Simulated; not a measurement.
# Ag2Ge2Ca, r2SCAN: a self-consistent calculation at fixed positions

Program: an electronic-structure code (development build), plane waves with its own PAW datasets. The cell matches entry 7209366 of the Crystallography Open Database, at 0.974 times its volume per atom.

## Input

Lengths are in Å, energies in eV and positions fractional. Keys for the starting density, mixing and convergence are left out.

```yaml
crystal:
  lattice:
    - [0.0, 4.292514, 0.0]
    - [4.292514, 0.0, 0.0]
    - [2.146257, 2.146257, -5.417688]
  atoms:
    - { symbol: Ag, position: [0.75, 0.25, 0.5] }
    - { symbol: Ag, position: [0.25, 0.75, 0.5] }
    - { symbol: Ge, position: [0.389, 0.389, 0.222] }
    - { symbol: Ge, position: [0.611, 0.611, 0.778] }
    - { symbol: Ca, position: [0.0, 0.0, 0.0] }
kpoints:
  mp_grid: { grid: [5, 5, 4], shift: [0.5, 0.5, 0.0] }
magnetization:
  spin_polarized: false
scf:
  occupations: { method: fermi_dirac }
  lower_state_search: "off"
hamiltonian:
  pseudopotentials: { kind: paw }
  xc: r2scan
basis:
  ecutwfc: 500
```

## Result

- Free energy: -25637.0150 eV per cell, -5127.4030 eV per atom (its zero depends on the PAW datasets)
- Energy extrapolated to zero smearing: -25636.9897 eV per cell
- Valence electrons: 76
- k-points at the start of the run: 33
- Spin: not polarised

Electrons near each atom are the smooth valence density's integral over a sphere (radii in Å: Ag 1.40, Ge 1.40, Ca 1.40). The spheres may overlap, only waves up to 11 Å⁻¹ are summed, and the values aren't ionic charges.

| Atom | Electrons |
|---|---|
| Ag 1 | 18.22 |
| Ag 2 | 18.22 |
| Ge 3 | 13.12 |
| Ge 4 | 13.12 |
| Ca 5 | 8.40 |

Long-wave Fourier components of the smooth valence density, as its integral over the cell times exp(-iG·r), in electrons:

| h k l | d, Å | Re | Im |
|---|---|---|---|
| 0 0 1 | 5.418 | -20.9 | 0.00 |
| 0 1 0 | 3.991 | -10.3 | 0.00 |
| 0 1 1 | 3.991 | -10.3 | 0.00 |
| 1 0 0 | 3.991 | -10.3 | 0.00 |
| 1 0 1 | 3.991 | -10.3 | 0.00 |
| 1 1 1 | 3.035 | -0.44 | 0.00 |
| 1 -1 0 | 3.035 | -0.44 | 0.00 |
| 0 1 2 | 2.764 | 14.3 | 0.00 |
| 0 1 -1 | 2.764 | 14.3 | 0.00 |
| 1 0 2 | 2.764 | 14.3 | 0.00 |
| 1 0 -1 | 2.764 | 14.3 | 0.00 |
| 0 0 2 | 2.709 | 11.2 | 0.00 |
| 1 1 0 | 2.648 | 31.0 | 0.00 |
| 1 1 2 | 2.648 | 30.9 | 0.00 |

This state isn't known to be the ground state.
